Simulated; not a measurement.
# Ta2Br8, Hartree-Fock: a self-consistent calculation at fixed positions

Program: an electronic-structure code (development build), plane waves with its own PAW datasets. The cell is a known structure type with other elements put in, then strained and with its atoms displaced. It was generated, and needn't be a real material.

## Input

Lengths are in Å, energies in eV and positions fractional. Keys for the starting density, mixing and convergence are left out.

```yaml
crystal:
  lattice:
    - [0.174845, 7.037655, -0.162803]
    - [3.961177, -3.524436, 4.732059]
    - [4.364094, 3.734088, -4.620438]
  atoms:
    - { symbol: Ta, position: [0.267915, 0.026712, 0.028749] }
    - { symbol: Ta, position: [0.786561, 0.997318, 0.012641] }
    - { symbol: Br, position: [0.184344, 0.230112, 0.818748] }
    - { symbol: Br, position: [0.774769, 0.730014, 0.206941] }
    - { symbol: Br, position: [0.292919, 0.747784, 0.672526] }
    - { symbol: Br, position: [0.230871, 0.256159, 0.317808] }
    - { symbol: Br, position: [0.732642, 0.263181, 0.29272] }
    - { symbol: Br, position: [0.73159, 0.741208, 0.693994] }
    - { symbol: Br, position: [0.750254, 0.258697, 0.822939] }
    - { symbol: Br, position: [0.295983, 0.747067, 0.174033] }
kpoints:
  mp_grid: { grid: [2, 2, 2], shift: [0, 0, 0] }
magnetization:
  spin_polarized: false
scf:
  occupations: { method: fermi_dirac }
hamiltonian:
  pseudopotentials: { kind: paw }
  xc: hf
basis:
  ecutwfc: 420
```

## Result

The hybrid ran on the mesh above. Its free energy and density were then corrected to a 4×3×3 mesh, by adding the change that a PBE run showed between the two meshes.

- Free energy: -41567.9259 eV per cell, -4156.7926 eV per atom (its zero depends on the PAW datasets)
- Valence electrons: 82
- k-points at the start of the run: 8
- Spin: not polarised

Electrons near each atom are the smooth valence density's integral over a sphere (radii in Å: Ta 1.40, Br 1.40). The spheres may overlap, only waves up to 11 Å⁻¹ are summed, and the values aren't ionic charges.

| Atom | Electrons |
|---|---|
| Ta 1 | 11.00 |
| Ta 2 | 10.92 |
| Br 3 | 6.33 |
| Br 4 | 6.16 |
| Br 5 | 6.21 |
| Br 6 | 6.43 |
| Br 7 | 6.33 |
| Br 8 | 6.22 |
| Br 9 | 6.20 |
| Br 10 | 6.22 |

Long-wave Fourier components of the smooth valence density, as its integral over the cell times exp(-iG·r), in electrons:

| h k l | d, Å | Re | Im |
|---|---|---|---|
| 0 0 1 | 6.195 | 21.3 | -3.08 |
| 0 1 0 | 6.136 | 19.4 | -1.24 |
| 1 -1 1 | 5.712 | -2.45 | -0.57 |
| 1 0 1 | 5.502 | 1.32 | 1.25 |
| 1 0 0 | 5.457 | 0.63 | 0.48 |
| 1 -1 0 | 5.242 | 2.77 | 2.55 |
| 0 1 -1 | 4.592 | 18.6 | -1.59 |
| 0 1 1 | 4.159 | 15.9 | -3.90 |
| 1 -1 2 | 3.603 | 0.13 | 1.02 |
| 2 -1 1 | 3.513 | -13.4 | 2.97 |
| 1 -2 1 | 3.505 | 2.48 | -0.03 |
| 1 1 0 | 3.453 | 0.03 | -4.58 |
| 1 0 2 | 3.438 | -1.56 | 0.33 |
| 1 0 -1 | 3.405 | 2.45 | -0.04 |

This state isn't known to be the ground state.
